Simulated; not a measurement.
# YTe, r2SCAN with spin-orbit coupling: a self-consistent calculation at fixed positions

Program: an electronic-structure code (development build), plane waves with its own PAW datasets. The cell matches entry 1539910 of the Crystallography Open Database, at 1.033 times its volume per atom.

## Input

Lengths are in Å, energies in eV and positions fractional. Keys for the starting density, mixing and convergence are left out.

```yaml
crystal:
  lattice:
    - [0.0, 3.073248, 3.073248]
    - [3.073248, 0.0, 3.073248]
    - [3.073248, 3.073248, 0.0]
  atoms:
    - { symbol: "Y", position: [0.5, 0.5, 0.5] }
    - { symbol: Te, position: [0.0, 0.0, 0.0] }
kpoints:
  mp_grid: { grid: [5, 5, 5], shift: [0.0, 0.0, 0.0] }
magnetization:
  noncollinear: true
  spin_orbit: true
scf:
  occupations: { method: gaussian, width: 0.0135 }
hamiltonian:
  pseudopotentials: { kind: paw_fr }
  xc: r2scan
basis:
  ecutwfc: 500
```

## Result

- Free energy: -10841.5184 eV per cell, -5420.7592 eV per atom (its zero depends on the PAW datasets)
- Energy extrapolated to zero smearing: -10841.5180 eV per cell
- Valence electrons: 27
- k-points at the start of the run: 10
- Spin: spinor wavefunctions, with every site's spin moment under 0.01 μB

Electrons near each atom are the smooth valence density's integral over a sphere (radii in Å: Y 1.40, Te 1.40). The spheres may overlap, only waves up to 11 Å⁻¹ are summed, and the values aren't ionic charges.

| Atom | Electrons |
|---|---|
| Y 1 | 8.86 |
| Te 2 | 14.33 |

Long-wave Fourier components of the smooth valence density, as its integral over the cell times exp(-iG·r), in electrons:

| h k l | d, Å | Re | Im |
|---|---|---|---|
| 0 0 1 | 3.549 | 4.58 | 0.00 |
| 0 1 0 | 3.549 | 4.58 | 0.00 |
| 1 0 0 | 3.549 | 4.58 | 0.00 |
| 1 1 1 | 3.549 | 4.58 | 0.00 |
| 0 1 1 | 3.073 | 14.9 | 0.00 |
| 1 0 1 | 3.073 | 14.9 | 0.00 |
| 1 1 0 | 3.073 | 14.9 | 0.00 |
| 0 1 -1 | 2.173 | 9.97 | 0.00 |
| 1 0 -1 | 2.173 | 9.97 | 0.00 |
| 1 1 2 | 2.173 | 9.97 | 0.00 |
| 1 -1 0 | 2.173 | 9.97 | 0.00 |
| 1 2 1 | 2.173 | 9.97 | 0.00 |
| 2 1 1 | 2.173 | 9.97 | 0.00 |
| 1 1 -1 | 1.853 | 2.89 | 0.00 |

A later search on this cell and these settings reached a lower state, so the state above isn't the ground state.
